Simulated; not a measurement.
# NbP6Li2, PBE: a self-consistent calculation at fixed positions

Program: an electronic-structure code (development build), plane waves with its own PAW datasets. The cell is a known structure type with other elements put in, then strained and with its atoms displaced. It was generated, and needn't be a real material.

## Input

Lengths are in Å, energies in eV and positions fractional. Keys for the starting density, mixing and convergence are left out.

```yaml
crystal:
  lattice:
    - [2.732239, 4.817287, 0.047745]
    - [-2.694847, 4.795698, 0.039675]
    - [0.007507, 0.046951, 5.103543]
  atoms:
    - { symbol: Nb, position: [0.991999, 0.006963, 0.996242] }
    - { symbol: P, position: [0.319956, 0.678152, 0.25837] }
    - { symbol: P, position: [0.003899, 0.326573, 0.262926] }
    - { symbol: P, position: [0.682982, 0.991602, 0.262552] }
    - { symbol: P, position: [0.998856, 0.677969, 0.735879] }
    - { symbol: P, position: [0.675066, 0.32567, 0.732474] }
    - { symbol: P, position: [0.322326, 0.005584, 0.737132] }
    - { symbol: Li, position: [0.324089, 0.346584, 0.490201] }
    - { symbol: Li, position: [0.671459, 0.663086, 0.497861] }
kpoints:
  mp_grid: { grid: [4, 4, 4], shift: [0.0, 0.5, 0.0] }
magnetization:
  spin_polarized: false
scf:
  occupations: { method: fermi_dirac }
  lower_state_search: "off"
hamiltonian:
  pseudopotentials: { kind: paw }
  xc: pbe
basis:
  ecutwfc: 420
```

## Result

- Free energy: -9488.7282 eV per cell, -1054.3031 eV per atom (its zero depends on the PAW datasets)
- Energy extrapolated to zero smearing: -9488.6568 eV per cell
- Valence electrons: 49
- k-points at the start of the run: 32
- Spin: not polarised

Electrons near each atom are the smooth valence density's integral over a sphere (radii in Å: Nb 1.40, P 1.39, Li 1.40). The spheres may overlap, only waves up to 11 Å⁻¹ are summed, and the values aren't ionic charges.

| Atom | Electrons |
|---|---|
| Nb 1 | 12.68 |
| P 2 | 4.51 |
| P 3 | 4.49 |
| P 4 | 4.55 |
| P 5 | 4.50 |
| P 6 | 4.57 |
| P 7 | 4.49 |
| Li 8 | 4.26 |
| Li 9 | 4.25 |

Long-wave Fourier components of the smooth valence density, as its integral over the cell times exp(-iG·r), in electrons:

| h k l | d, Å | Re | Im |
|---|---|---|---|
| 0 0 1 | 5.103 | 3.54 | 0.04 |
| 1 1 0 | 4.806 | 8.03 | 0.23 |
| 1 0 0 | 4.742 | 8.53 | 0.42 |
| 0 1 0 | 4.710 | 7.85 | -0.22 |
| 1 1 1 | 3.531 | 10.3 | 0.34 |
| 1 0 1 | 3.494 | 9.76 | 0.45 |
| 0 1 1 | 3.472 | 10.4 | -0.04 |
| 1 1 -1 | 3.467 | 9.91 | -0.32 |
| 1 0 -1 | 3.454 | 9.95 | 0.18 |
| 0 1 -1 | 3.450 | 10.1 | -0.62 |
| 2 1 0 | 2.768 | 5.68 | 0.41 |
| 1 2 0 | 2.749 | 5.62 | -0.33 |
| 1 -1 0 | 2.713 | 5.91 | 0.72 |
| 0 0 2 | 2.551 | 2.54 | 0.39 |

This state isn't known to be the ground state.
